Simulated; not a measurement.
# Pt2Pb2, PBE: a self-consistent calculation at fixed positions

Program: an electronic-structure code (development build), plane waves with its own PAW datasets. The cell matches entry 1522617 of the Crystallography Open Database, at 1.037 times its volume per atom.

## Input

Lengths are in Å, energies in eV and positions fractional. Keys for the starting density, mixing and convergence are left out.

```yaml
crystal:
  lattice:
    - [4.301532, 0.0, 0.0]
    - [-2.150766, 3.725238, 0.0]
    - [0.0, 0.0, 5.522155]
  atoms:
    - { symbol: Pt, position: [0.3333, 0.6667, 0.25] }
    - { symbol: Pt, position: [0.6666, 0.3333, 0.75] }
    - { symbol: Pb, position: [0.0, 0.0, 0.0] }
    - { symbol: Pb, position: [0.0, 0.0, 0.5] }
kpoints:
  mp_grid: { grid: [5, 5, 3], shift: [0.0, 0.0, 0.0] }
magnetization:
  spin_polarized: false
scf:
  occupations: { method: fermi_dirac, width: 0.0347 }
  lower_state_search: "off"
hamiltonian:
  pseudopotentials: { kind: paw }
  xc: pbe
basis:
  ecutwfc: 420
```

## Result

- Free energy: -48857.2093 eV per cell, -12214.3023 eV per atom (its zero depends on the PAW datasets)
- Energy extrapolated to zero smearing: -48857.2051 eV per cell
- Valence electrons: 64
- k-points at the start of the run: 18
- Spin: not polarised

Electrons near each atom are the smooth valence density's integral over a sphere (radii in Å: Pt 1.40, Pb 1.40). The spheres may overlap, only waves up to 11 Å⁻¹ are summed, and the values aren't ionic charges.

| Atom | Electrons |
|---|---|
| Pt 1 | 16.95 |
| Pt 2 | 16.95 |
| Pb 3 | 12.23 |
| Pb 4 | 12.23 |

Long-wave Fourier components of the smooth valence density, as its integral over the cell times exp(-iG·r), in electrons:

| h k l | d, Å | Re | Im |
|---|---|---|---|
| 0 1 0 | 3.725 | 5.17 | 0.00 |
| 1 0 0 | 3.725 | 5.16 | 0.00 |
| 1 -1 0 | 3.725 | 5.16 | 0.00 |
| 0 1 1 | 3.088 | 19.3 | 0.00 |
| 0 1 -1 | 3.088 | -19.3 | 0.00 |
| 1 0 1 | 3.088 | -19.3 | -0.01 |
| 1 0 -1 | 3.088 | 19.3 | 0.01 |
| 1 -1 1 | 3.088 | 19.3 | 0.01 |
| 1 -1 -1 | 3.088 | -19.3 | -0.01 |
| 0 0 2 | 2.761 | -6.42 | 0.00 |
| 0 1 2 | 2.218 | 17.7 | 0.00 |
| 0 1 -2 | 2.218 | 17.7 | 0.00 |
| 1 0 2 | 2.218 | 17.7 | 0.00 |
| 1 0 -2 | 2.218 | 17.7 | 0.00 |

This state isn't known to be the ground state.
